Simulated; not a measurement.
# H3Ce, r2SCAN +U: a self-consistent calculation at fixed positions

Program: an electronic-structure code (development build), plane waves with its own PAW datasets. The cell is a known structure type with other elements put in, at an estimated volume. It was generated, and needn't be a real material.

## Input

Lengths are in Å, energies in eV and positions fractional. Keys for the starting density, mixing and convergence are left out.

```yaml
crystal:
  lattice:
    - [3.863208, 0.0, 0.0]
    - [0.0, 3.863208, 0.0]
    - [0.0, 0.0, 3.863208]
  atoms:
    - { symbol: H, position: [0.0, 0.5, 0.5] }
    - { symbol: H, position: [0.5, 0.0, 0.5] }
    - { symbol: H, position: [0.5, 0.5, 0.0] }
    - { symbol: Ce, position: [0.0, 0.0, 0.0] }
kpoints:
  mp_grid: { grid: [5, 5, 5], shift: [0.0, 0.0, 0.0] }
magnetization:
  spin_polarized: false
scf:
  occupations: { method: cold, width: 0.1329 }
hamiltonian:
  pseudopotentials: { kind: paw }
  xc: r2scan
  hubbard:
    projectors: all-electron-ortho-atomic
    sites: [{ species: Ce, l: f, u_eff: 4.52 }]
basis:
  ecutwfc: 500
```

## Result

- Free energy: -6636.5097 eV per cell, -1659.1274 eV per atom (its zero depends on the PAW datasets)
- Energy extrapolated to zero smearing: -6636.5023 eV per cell
- Valence electrons: 15
- k-points at the start of the run: 63 (the crystal's symmetry wasn't imposed)
- Spin: not polarised

Electrons near each atom are the smooth valence density's integral over a sphere (radii in Å: H 0.66, Ce 1.40). The spheres may overlap, only waves up to 11 Å⁻¹ are summed, and the values aren't ionic charges.

| Atom | Electrons |
|---|---|
| H 1 | 0.60 |
| H 2 | 0.60 |
| H 3 | 0.60 |
| Ce 4 | 9.08 |

Eigenvalues of the Hubbard occupation matrices (for one spin):

- Ce 4 4f: 0.00 0.00 0.00 0.00 0.01 0.01 0.53

Long-wave Fourier components of the smooth valence density, as the integral over the cell of the density times exp(-iG·r), in electrons:

| h k l | d, Å | Re | Im |
|---|---|---|---|
| 0 0 1 | 3.863 | 5.39 | 0.00 |
| 0 1 0 | 3.863 | 5.37 | 0.00 |
| 1 0 0 | 3.863 | 5.37 | 0.00 |
| 0 1 1 | 2.732 | 3.21 | 0.00 |
| 0 1 -1 | 2.732 | 3.21 | 0.00 |
| 1 0 1 | 2.732 | 3.21 | 0.00 |
| 1 0 -1 | 2.732 | 3.21 | 0.00 |
| 1 1 0 | 2.732 | 3.19 | 0.00 |
| 1 -1 0 | 2.732 | 3.19 | 0.00 |
| 1 1 1 | 2.230 | 4.01 | 0.00 |
| 1 1 -1 | 2.230 | 4.01 | 0.00 |
| 1 -1 1 | 2.230 | 4.01 | 0.00 |
| 1 -1 -1 | 2.230 | 4.01 | 0.00 |
| 0 0 2 | 1.932 | 2.53 | 0.00 |

This state isn't known to be the ground state. Spin polarisation was switched off, and a magnetic state may lie much lower.
